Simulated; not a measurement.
# Y2Rh6B2, r2SCAN: a self-consistent calculation at fixed positions

Program: an electronic-structure code (development build), plane waves with its own PAW datasets. The cell is a slab in vacuum. It was generated, and needn't be a real material.

## Input

Lengths are in Å, energies in eV and positions fractional. Keys for the starting density, mixing and convergence are left out.

```yaml
crystal:
  lattice:
    - [4.099671, 0.0, 0.0]
    - [-0.003405, -4.095908, 0.0]
    - [0.0, 0.0, 23.10781465]
  atoms:
    - { symbol: "Y", position: [0.985772, 0.987374, 0.36784093] }
    - { symbol: "Y", position: [0.003153, 0.990471, 0.55207573] }
    - { symbol: Rh, position: [0.526146, 0.467862, 0.36993649] }
    - { symbol: Rh, position: [0.555228, 0.463254, 0.54771472] }
    - { symbol: Rh, position: [0.553255, 0.987504, 0.45708625] }
    - { symbol: Rh, position: [0.508208, 0.034938, 0.63215907] }
    - { symbol: Rh, position: [0.981272, 0.473527, 0.45718962] }
    - { symbol: Rh, position: [0.003911, 0.575247, 0.63173595] }
    - { symbol: B, position: [0.482449, 0.516038, 0.4531195] }
    - { symbol: B, position: [0.5317, 0.483883, 0.6248218] }
kpoints:
  mp_grid: { grid: [5, 5, 1], shift: [0.5, 0.5, 0.0] }
magnetization:
  spin_polarized: false
scf:
  occupations: { method: fermi_dirac, width: 0.0591 }
  lower_state_search: "off"
hamiltonian:
  pseudopotentials: { kind: paw }
  xc: r2scan
efield:
  axis: 3
  dipole_correction: true
basis:
  ecutwfc: 500
```

## Result

- Free energy: -46525.7970 eV per cell, -4652.5797 eV per atom (its zero depends on the PAW datasets)
- Energy extrapolated to zero smearing: -46525.7537 eV per cell
- Valence electrons: 130
- k-points at the start of the run: 13
- Spin: not polarised

Electrons near each atom are the smooth valence density's integral over a sphere (radii in Å: Y 1.40, Rh 1.40, B 1.15). The spheres may overlap, only waves up to 11 Å⁻¹ are summed, and the values aren't ionic charges.

| Atom | Electrons |
|---|---|
| Y 1 | 8.95 |
| Y 2 | 9.22 |
| Rh 3 | 16.51 |
| Rh 4 | 16.87 |
| Rh 5 | 16.68 |
| Rh 6 | 16.62 |
| Rh 7 | 16.67 |
| Rh 8 | 16.55 |
| B 9 | 3.65 |
| B 10 | 3.99 |

Long-wave Fourier components of the smooth valence density, as its integral over the cell times exp(-iG·r), in electrons:

| h k l | d, Å | Re | Im |
|---|---|---|---|
| 0 0 1 | 23.108 | -105 | 5.31 |
| 0 0 2 | 11.554 | 47.6 | -6.02 |
| 0 0 3 | 7.703 | 7.98 | 0.65 |
| 0 0 4 | 5.777 | -32.4 | 7.98 |
| 0 0 5 | 4.622 | 22.1 | -14.7 |
| 1 0 0 | 4.100 | -14.5 | 13.6 |
| 0 1 0 | 4.096 | -14.3 | -2.77 |
| 1 0 1 | 4.037 | 13.4 | -9.94 |
| 1 0 -1 | 4.037 | 10.0 | -14.0 |
| 0 1 1 | 4.033 | 8.81 | 5.62 |
| 0 1 -1 | 4.033 | 15.0 | 0.08 |
| 1 0 2 | 3.864 | -7.55 | 5.74 |
| 1 0 -2 | 3.864 | -2.75 | 10.2 |
| 0 1 2 | 3.861 | -2.28 | -6.09 |

This state isn't known to be the ground state.
